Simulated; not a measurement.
# B2I2O2, HSE06: a self-consistent calculation at fixed positions

Program: an electronic-structure code (development build), plane waves with its own PAW datasets. The cell is a known structure type with other elements put in, at an estimated volume, with no exact symmetry. It was generated, and needn't be a real material.

## Input

Lengths are in Å, energies in eV and positions fractional. Keys for the starting density, mixing and convergence are left out.

```yaml
crystal:
  lattice:
    - [3.40407411, -0.00039696, -0.00053292]
    - [-0.00039696, 3.39320733, -0.00426831]
    - [-0.00126829, -0.01016416, 8.0995449]
  atoms:
    - { symbol: B, position: [0.744598, 0.725994, 0.38286] }
    - { symbol: B, position: [0.279699, 0.253559, 0.618547] }
    - { symbol: I, position: [0.246204, 0.264528, 0.17277] }
    - { symbol: I, position: [0.779099, 0.741082, 0.830406] }
    - { symbol: O, position: [0.736401, 0.250677, 0.514874] }
    - { symbol: O, position: [0.227794, 0.775092, 0.487708] }
kpoints:
  mp_grid: { grid: [3, 3, 1], shift: [0, 0, 0] }
magnetization:
  spin_polarized: false
scf:
  occupations: { method: cold, width: 0.045 }
hamiltonian:
  pseudopotentials: { kind: paw }
  xc: hse06
basis:
  ecutwfc: 420
```

## Result

The hybrid ran on the mesh above. Its free energy and density were then corrected to a 5×5×3 mesh, by adding the change that a PBE run showed between the two meshes.

- Free energy: -16471.3547 eV per cell, -2745.2258 eV per atom (its zero depends on the PAW datasets)
- Valence electrons: 52
- k-points at the start of the run: 5
- Spin: not polarised

Electrons near each atom are the smooth valence density's integral over a sphere (radii in Å: B 1.15, I 1.40, O 0.95). The spheres may overlap, only waves up to 11 Å⁻¹ are summed, and the values aren't ionic charges.

| Atom | Electrons |
|---|---|
| B 1 | 2.14 |
| B 2 | 2.18 |
| I 3 | 14.97 |
| I 4 | 14.96 |
| O 5 | 5.59 |
| O 6 | 5.57 |

Long-wave Fourier components of the smooth valence density, as its integral over the cell times exp(-iG·r), in electrons:

| h k l | d, Å | Re | Im |
|---|---|---|---|
| 0 0 1 | 8.100 | -0.48 | -0.04 |
| 0 0 2 | 4.050 | -3.33 | 0.10 |
| 1 0 0 | 3.404 | 2.24 | -0.13 |
| 0 1 0 | 3.393 | -1.16 | -0.05 |
| 1 0 -1 | 3.139 | 18.3 | -1.19 |
| 1 0 1 | 3.138 | -16.4 | 1.30 |
| 0 1 -1 | 3.132 | 14.7 | -0.12 |
| 0 1 1 | 3.127 | -17.2 | 0.62 |
| 0 0 3 | 2.700 | -24.8 | 0.72 |
| 1 0 -2 | 2.606 | 14.0 | -1.04 |
| 1 0 2 | 2.605 | -15.5 | 1.82 |
| 0 1 -2 | 2.604 | 18.9 | 0.01 |
| 0 1 2 | 2.598 | -16.2 | 0.52 |
| 1 -1 0 | 2.404 | 9.98 | -2.61 |

This state isn't known to be the ground state.
